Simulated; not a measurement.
# As2V, PBE: a self-consistent calculation at fixed positions

Program: an electronic-structure code (development build), plane waves with its own PAW datasets. The cell is a known structure type with other elements put in, then strained and with its atoms displaced. It was generated, and needn't be a real material.

## Input

Lengths are in Å, energies in eV and positions fractional. Keys for the starting density, mixing and convergence are left out.

```yaml
crystal:
  lattice:
    - [0.013054, 3.366973, 0.029813]
    - [3.370667, 0.013054, -0.008043]
    - [1.701657, 1.653696, -4.071068]
  atoms:
    - { symbol: As, position: [0.328449, 0.233597, 0.35151] }
    - { symbol: As, position: [0.6732, 0.700137, 0.662085] }
    - { symbol: V, position: [0.008934, 0.966562, 0.942646] }
kpoints:
  mp_grid: { grid: [6, 6, 5], shift: [0.0, 0.0, 0.5] }
magnetization:
  spin_polarized: false
scf:
  occupations: { method: fermi_dirac }
  lower_state_search: "off"
hamiltonian:
  pseudopotentials: { kind: paw }
  xc: pbe
basis:
  ecutwfc: 420
```

## Result

- Free energy: -12624.2958 eV per cell, -4208.0986 eV per atom (its zero depends on the PAW datasets)
- Energy extrapolated to zero smearing: -12624.2593 eV per cell
- Valence electrons: 43
- k-points at the start of the run: 92
- Spin: not polarised

Electrons near each atom are the smooth valence density's integral over a sphere (radii in Å: As 1.40, V 1.40). The spheres may overlap, only waves up to 11 Å⁻¹ are summed, and the values aren't ionic charges.

| Atom | Electrons |
|---|---|
| As 1 | 14.32 |
| As 2 | 14.43 |
| V 3 | 12.29 |

Long-wave Fourier components of the smooth valence density, as its integral over the cell times exp(-iG·r), in electrons:

| h k l | d, Å | Re | Im |
|---|---|---|---|
| 0 0 1 | 4.081 | -3.87 | 4.14 |
| 1 0 0 | 3.132 | -1.07 | -0.45 |
| 0 1 1 | 3.121 | -8.31 | 2.10 |
| 0 1 0 | 3.110 | 6.25 | 1.34 |
| 1 0 1 | 3.093 | -1.46 | 3.05 |
| 1 1 1 | 2.391 | 21.5 | 5.92 |
| 1 -1 0 | 2.373 | 21.9 | -5.11 |
| 1 0 -1 | 2.135 | 20.7 | -1.94 |
| 0 1 2 | 2.122 | 18.0 | 6.66 |
| 0 1 -1 | 2.112 | 18.9 | 2.38 |
| 1 0 2 | 2.098 | 19.5 | 2.37 |
| 1 1 0 | 2.071 | -6.20 | -1.60 |
| 1 -1 -1 | 2.066 | 1.66 | -2.96 |
| 1 1 2 | 2.055 | 0.62 | 4.14 |

This state isn't known to be the ground state.
